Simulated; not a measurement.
# F8Mn4, RPBE: a self-consistent calculation at fixed positions

Program: an electronic-structure code (development build), plane waves with its own PAW datasets. The cell is strained, with displaced atoms. It was generated, and needn't be a real material.

## Input

Lengths are in Å, energies in eV and positions fractional. Keys for the starting density, mixing and convergence are left out.

```yaml
crystal:
  lattice:
    - [4.776153, -0.07195, -0.073589]
    - [-0.07195, 4.88364, -0.02785]
    - [-0.100254, -0.037941, 6.485268]
  atoms:
    - { symbol: F, position: [0.310281, 0.308594, 0.008682] }
    - { symbol: F, position: [0.310915, 0.306747, 0.486289] }
    - { symbol: F, position: [0.210364, 0.803507, 0.2538] }
    - { symbol: F, position: [0.207171, 0.804246, 0.751812] }
    - { symbol: F, position: [0.697031, 0.721482, 0.987967] }
    - { symbol: F, position: [0.680464, 0.711941, 0.499941] }
    - { symbol: F, position: [0.840601, 0.196318, 0.236363] }
    - { symbol: F, position: [0.809834, 0.181047, 0.755272] }
    - { symbol: Mn, position: [0.011384, 0.991942, 0.009957] }
    - { symbol: Mn, position: [0.005776, 0.007187, 0.478943] }
    - { symbol: Mn, position: [0.520587, 0.48806, 0.251151] }
    - { symbol: Mn, position: [0.523359, 0.50421, 0.755249] }
kpoints:
  mp_grid: { grid: [4, 4, 3], shift: [0.0, 0.5, 0.5] }
magnetization:
  spin_polarized: false
scf:
  occupations: { method: cold, width: 0.2399 }
  lower_state_search: "off"
hamiltonian:
  pseudopotentials: { kind: paw }
  xc: rpbe
basis:
  ecutwfc: 420
```

## Result

- Free energy: -22091.6469 eV per cell, -1840.9706 eV per atom (its zero depends on the PAW datasets)
- Energy extrapolated to zero smearing: -22091.6646 eV per cell
- Valence electrons: 116
- k-points at the start of the run: 24
- Spin: not polarised

Electrons near each atom are the smooth valence density's integral over a sphere (radii in Å: F 0.96, Mn 1.40). The spheres may overlap, only waves up to 11 Å⁻¹ are summed, and the values aren't ionic charges.

| Atom | Electrons |
|---|---|
| F 1 | 6.71 |
| F 2 | 6.71 |
| F 3 | 6.71 |
| F 4 | 6.68 |
| F 5 | 6.73 |
| F 6 | 6.71 |
| F 7 | 6.73 |
| F 8 | 6.69 |
| Mn 9 | 14.55 |
| Mn 10 | 14.38 |
| Mn 11 | 14.35 |
| Mn 12 | 14.28 |

Long-wave Fourier components of the smooth valence density, as its integral over the cell times exp(-iG·r), in electrons:

| h k l | d, Å | Re | Im |
|---|---|---|---|
| 0 0 1 | 6.483 | 1.14 | -3.01 |
| 0 1 0 | 4.882 | 1.89 | 0.25 |
| 1 0 0 | 4.773 | -0.28 | 1.00 |
| 0 1 -1 | 3.923 | 2.96 | 1.95 |
| 1 0 -1 | 3.902 | 2.83 | 3.50 |
| 0 1 1 | 3.877 | -2.37 | -1.04 |
| 1 0 1 | 3.788 | -1.41 | -2.43 |
| 1 -1 0 | 3.465 | 49.9 | -0.80 |
| 1 1 0 | 3.363 | 48.5 | -4.13 |
| 0 0 2 | 3.241 | -0.56 | 3.40 |
| 1 -1 -1 | 3.074 | 0.52 | 1.68 |
| 1 -1 1 | 3.038 | -0.64 | -3.66 |
| 1 1 -1 | 3.023 | 0.27 | 3.09 |
| 1 1 1 | 2.949 | 0.66 | -0.52 |

This state isn't known to be the ground state.
